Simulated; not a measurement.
# Se8Al4Li4, a composed functional: a self-consistent calculation at fixed positions

Program: an electronic-structure code (development build), plane waves with its own PAW datasets. The cell is a slab in vacuum. It was generated, and needn't be a real material.

## Input

Lengths are in Å, energies in eV and positions fractional. Keys for the starting density, mixing and convergence are left out.

```yaml
crystal:
  lattice:
    - [8.743391, 0.0, 0.0]
    - [0.15116, -9.676208, 0.0]
    - [0.0, 0.0, 21.1861386]
  atoms:
    - { symbol: Se, position: [0.10783, 0.105005, 0.40781077] }
    - { symbol: Se, position: [0.867475, 0.283472, 0.55577433] }
    - { symbol: Se, position: [0.612141, 0.546127, 0.43647319] }
    - { symbol: Se, position: [0.387193, 0.827845, 0.52385815] }
    - { symbol: Se, position: [0.121288, 0.528149, 0.45020012] }
    - { symbol: Se, position: [0.862903, 0.848775, 0.51054533] }
    - { symbol: Se, position: [0.641082, 0.11779, 0.40120572] }
    - { symbol: Se, position: [0.367193, 0.270775, 0.54724822] }
    - { symbol: Al, position: [0.127692, 0.288968, 0.48948393] }
    - { symbol: Al, position: [0.876781, 0.967894, 0.40693378] }
    - { symbol: Al, position: [0.623862, 0.734858, 0.52169135] }
    - { symbol: Al, position: [0.366911, 0.038819, 0.59879428] }
    - { symbol: Li, position: [0.622763, 0.30882, 0.47540789] }
    - { symbol: Li, position: [0.395745, 0.955885, 0.41032147] }
    - { symbol: Li, position: [0.124972, 0.711156, 0.53003998] }
    - { symbol: Li, position: [0.871391, 0.041162, 0.59808372] }
kpoints:
  mp_grid: { grid: [2, 2, 1], shift: [0.5, 0.5, 0.0] }
magnetization:
  spin_polarized: false
scf:
  occupations: { method: fermi_dirac }
  lower_state_search: "off"
hamiltonian:
  pseudopotentials: { kind: paw }
  xc: { exchange: { slater: 0.62, b88: 0.38 }, correlation: lyp }
efield:
  axis: 3
  dipole_correction: true
basis:
  ecutwfc: 420
```

## Result

- Free energy: -46043.4036 eV per cell, -2877.7127 eV per atom (its zero depends on the PAW datasets)
- Energy extrapolated to zero smearing: -46043.2237 eV per cell
- Valence electrons: 152
- k-points at the start of the run: 2
- Spin: not polarised

Electrons near each atom are the smooth valence density's integral over a sphere (radii in Å: Se 1.40, Al 1.40, Li 1.40). The spheres may overlap, only waves up to 11 Å⁻¹ are summed, and the values aren't ionic charges.

| Atom | Electrons |
|---|---|
| Se 1 | 14.99 |
| Se 2 | 14.86 |
| Se 3 | 14.78 |
| Se 4 | 15.12 |
| Se 5 | 14.84 |
| Se 6 | 15.08 |
| Se 7 | 14.91 |
| Se 8 | 14.99 |
| Al 9 | 2.00 |
| Al 10 | 1.87 |
| Al 11 | 2.08 |
| Al 12 | 1.76 |
| Li 13 | 2.75 |
| Li 14 | 2.40 |
| Li 15 | 2.63 |
| Li 16 | 2.47 |

Long-wave Fourier components of the smooth valence density, as its integral over the cell times exp(-iG·r), in electrons:

| h k l | d, Å | Re | Im |
|---|---|---|---|
| 0 0 1 | 21.186 | -139 | -15.1 |
| 0 0 2 | 10.593 | 104 | 23.1 |
| 0 1 0 | 9.676 | 11.7 | -17.4 |
| 0 1 1 | 8.802 | -9.77 | 10.0 |
| 0 1 -1 | 8.802 | -6.15 | 15.3 |
| 1 0 0 | 8.742 | -0.29 | 3.36 |
| 1 0 1 | 8.081 | 2.76 | -1.96 |
| 1 0 -1 | 8.081 | -2.67 | -2.70 |
| 0 1 2 | 7.144 | 0.30 | 1.51 |
| 0 1 -2 | 7.144 | -2.40 | -2.59 |
| 0 0 3 | 7.062 | -58.8 | -20.3 |
| 1 0 2 | 6.743 | -3.56 | -0.67 |
| 1 0 -2 | 6.743 | 4.53 | 0.12 |
| 1 1 0 | 6.538 | 2.93 | -0.62 |

This state isn't known to be the ground state.
